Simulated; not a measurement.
# Lu2Si2O7, r2SCAN: a self-consistent calculation at fixed positions

Program: an electronic-structure code (development build), plane waves with its own PAW datasets. The cell is a known structure type with other elements put in, at an estimated volume. It was generated, and needn't be a real material.

## Input

Lengths are in Å, energies in eV and positions fractional. Keys for the starting density, mixing and convergence are left out.

```yaml
crystal:
  lattice:
    - [3.404256, 4.452517, 0.0]
    - [3.404256, -4.452517, 0.0]
    - [1.11753, 0.0, -4.79095]
  atoms:
    - { symbol: Lu, position: [0.3, 0.7, 0.5] }
    - { symbol: Lu, position: [0.7, 0.3, 0.5] }
    - { symbol: Si, position: [0.222, 0.222, 0.064] }
    - { symbol: Si, position: [0.778, 0.778, 0.936] }
    - { symbol: O, position: [0.0, 0.0, 0.0] }
    - { symbol: O, position: [0.403, 0.403, 0.767] }
    - { symbol: O, position: [0.597, 0.597, 0.233] }
    - { symbol: O, position: [0.4, 0.1, 0.269] }
    - { symbol: O, position: [0.9, 0.6, 0.731] }
    - { symbol: O, position: [0.6, 0.9, 0.731] }
    - { symbol: O, position: [0.1, 0.4, 0.269] }
kpoints:
  mp_grid: { grid: [4, 4, 4], shift: [0.0, 0.0, 0.5] }
magnetization:
  spin_polarized: false
scf:
  occupations: { method: fermi_dirac }
  lower_state_search: "off"
hamiltonian:
  pseudopotentials: { kind: paw }
  xc: r2scan
basis:
  ecutwfc: 500
```

## Result

- Free energy: -34764.6759 eV per cell, -3160.4251 eV per atom (its zero depends on the PAW datasets)
- Energy extrapolated to zero smearing: -34764.6759 eV per cell
- Valence electrons: 100
- k-points at the start of the run: 20
- Spin: not polarised

Electrons near each atom are the smooth valence density's integral over a sphere (radii in Å: Lu 1.40, Si 1.40, O 0.95). The spheres may overlap, only waves up to 11 Å⁻¹ are summed, and the values aren't ionic charges.

| Atom | Electrons |
|---|---|
| Lu 1 | 22.95 |
| Lu 2 | 22.95 |
| Si 3 | 6.36 |
| Si 4 | 6.36 |
| O 5 | 6.02 |
| O 6 | 5.87 |
| O 7 | 5.87 |
| O 8 | 5.83 |
| O 9 | 5.83 |
| O 10 | 5.83 |
| O 11 | 5.83 |

Long-wave Fourier components of the smooth valence density, as its integral over the cell times exp(-iG·r), in electrons:

| h k l | d, Å | Re | Im |
|---|---|---|---|
| 0 1 0 | 5.318 | -16.2 | 0.00 |
| 1 0 0 | 5.318 | -16.2 | 0.00 |
| 0 0 1 | 4.791 | -33.9 | 0.00 |
| 1 -1 0 | 4.452 | -19.6 | 0.00 |
| 0 1 1 | 3.934 | 9.34 | 0.00 |
| 1 0 1 | 3.934 | 9.34 | 0.00 |
| 1 1 0 | 3.315 | 22.7 | 0.00 |
| 0 1 -1 | 3.275 | 22.0 | 0.00 |
| 1 0 -1 | 3.275 | 22.0 | 0.00 |
| 1 -1 1 | 3.261 | 37.5 | 0.00 |
| 1 -1 -1 | 3.261 | 37.5 | 0.00 |
| 1 1 1 | 3.072 | -38.2 | 0.00 |
| 1 -2 0 | 2.709 | 23.7 | 0.00 |
| 2 -1 0 | 2.709 | 23.7 | 0.00 |

This state isn't known to be the ground state.
